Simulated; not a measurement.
# GdH2, a composed functional: a self-consistent calculation at fixed positions

Program: an electronic-structure code (development build), plane waves with its own PAW datasets. The cell is strained, with displaced atoms. It was generated, and needn't be a real material.

## Input

Lengths are in Å, energies in eV and positions fractional. Keys for the starting density, mixing and convergence are left out.

```yaml
crystal:
  lattice:
    - [-0.081324, 2.712911, 2.807498]
    - [2.758892, 0.012051, 2.714124]
    - [2.738271, 2.598916, 0.032671]
  atoms:
    - { symbol: Gd, position: [0.085132, 0.007793, 0.934175] }
    - { symbol: H, position: [0.297738, 0.263771, 0.275649] }
    - { symbol: H, position: [0.734837, 0.797593, 0.78753] }
kpoints:
  mp_grid: { grid: [6, 6, 6], shift: [0.0, 0.0, 0.0] }
magnetization:
  spin_polarized: false
scf:
  occupations: { method: fermi_dirac }
  lower_state_search: "off"
hamiltonian:
  pseudopotentials: { kind: paw }
  xc: { exchange: { rpbe: 0.23, slater: 0.77 }, correlation: lyp }
basis:
  ecutwfc: 420
```

## Result

- Free energy: -9136.9332 eV per cell, -3045.6444 eV per atom (its zero depends on the PAW datasets)
- Energy extrapolated to zero smearing: -9136.5034 eV per cell
- Valence electrons: 20
- k-points at the start of the run: 112
- Spin: not polarised

Electrons near each atom are the smooth valence density's integral over a sphere (radii in Å: Gd 1.40, H 0.66). The spheres may overlap, only waves up to 11 Å⁻¹ are summed, and the values aren't ionic charges.

| Atom | Electrons |
|---|---|
| Gd 1 | 15.85 |
| H 2 | 0.66 |
| H 3 | 0.65 |

Long-wave Fourier components of the smooth valence density, as the integral over the cell of the density times exp(-iG·r), in electrons:

| h k l | d, Å | Re | Im |
|---|---|---|---|
| 1 0 0 | 3.260 | 9.36 | -5.68 |
| 1 1 1 | 3.134 | 10.8 | -1.90 |
| 0 1 0 | 3.113 | 11.0 | -0.57 |
| 0 0 1 | 3.079 | 9.90 | 4.28 |
| 0 1 1 | 2.787 | 7.92 | 4.10 |
| 1 1 0 | 2.742 | 6.76 | -4.96 |
| 1 0 1 | 2.646 | 8.04 | -0.74 |
| 1 0 -1 | 1.975 | 4.69 | -5.20 |
| 1 -1 0 | 1.955 | 6.53 | -2.91 |
| 2 1 1 | 1.950 | 5.59 | -4.62 |
| 1 2 1 | 1.935 | 6.83 | -1.93 |
| 1 1 2 | 1.885 | 6.49 | 0.92 |
| 0 1 -1 | 1.862 | 6.09 | -2.63 |
| 1 -1 -1 | 1.705 | 3.29 | -3.81 |

This state isn't known to be the ground state. Spin polarisation was switched off, and a magnetic state may lie much lower.
